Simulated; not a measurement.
# Rb2Zn2S2, PBE: a self-consistent calculation at fixed positions

Program: an electronic-structure code (development build), plane waves with its own PAW datasets. The cell is a known structure type with other elements put in, then strained and with its atoms displaced. It was generated, and needn't be a real material.

## Input

Lengths are in Å, energies in eV and positions fractional. Keys for the starting density, mixing and convergence are left out.

```yaml
crystal:
  lattice:
    - [3.31299, 4.00954, 0.001784]
    - [3.241805, -3.951331, 0.029011]
    - [-0.030595, 0.02212, -6.386116]
  atoms:
    - { symbol: Rb, position: [0.393201, 0.650641, 0.746233] }
    - { symbol: Rb, position: [0.587604, 0.376566, 0.253792] }
    - { symbol: Zn, position: [0.990309, 0.003291, 0.001027] }
    - { symbol: Zn, position: [0.999579, 0.997784, 0.516076] }
    - { symbol: S, position: [0.784349, 0.210227, 0.777872] }
    - { symbol: S, position: [0.205148, 0.841263, 0.266934] }
kpoints:
  mp_grid: { grid: [4, 4, 3], shift: [0.5, 0.5, 0.5] }
magnetization:
  spin_polarized: false
scf:
  occupations: { method: fermi_dirac }
  lower_state_search: "off"
hamiltonian:
  pseudopotentials: { kind: paw }
  xc: pbe
basis:
  ecutwfc: 420
```

## Result

- Free energy: -14978.5420 eV per cell, -2496.4237 eV per atom (its zero depends on the PAW datasets)
- Energy extrapolated to zero smearing: -14978.4566 eV per cell
- Valence electrons: 54
- k-points at the start of the run: 24
- Spin: not polarised

Electrons near each atom are the smooth valence density's integral over a sphere (radii in Å: Rb 1.40, Zn 1.40, S 1.32). The spheres may overlap, only waves up to 11 Å⁻¹ are summed, and the values aren't ionic charges.

| Atom | Electrons |
|---|---|
| Rb 1 | 7.49 |
| Rb 2 | 7.49 |
| Zn 3 | 11.36 |
| Zn 4 | 11.35 |
| S 5 | 5.36 |
| S 6 | 5.40 |

Long-wave Fourier components of the smooth valence density, as its integral over the cell times exp(-iG·r), in electrons:

| h k l | d, Å | Re | Im |
|---|---|---|---|
| 0 0 1 | 6.386 | 0.06 | 1.07 |
| 1 0 0 | 5.104 | 12.3 | 0.11 |
| 0 1 0 | 5.016 | 15.9 | 0.14 |
| 1 0 -1 | 3.993 | 1.25 | 0.54 |
| 1 0 1 | 3.981 | -0.71 | 2.70 |
| 1 -1 0 | 3.980 | 14.1 | -0.46 |
| 0 1 -1 | 3.967 | 1.69 | -1.83 |
| 0 1 1 | 3.922 | -1.40 | -0.85 |
| 1 -1 1 | 3.388 | -13.5 | 0.05 |
| 1 -1 -1 | 3.367 | 12.8 | 2.56 |
| 1 1 0 | 3.277 | 32.4 | -0.48 |
| 0 0 2 | 3.193 | 2.29 | -0.14 |
| 1 1 -1 | 2.927 | -1.14 | -0.55 |
| 1 1 1 | 2.904 | 1.20 | 1.11 |

This state isn't known to be the ground state.
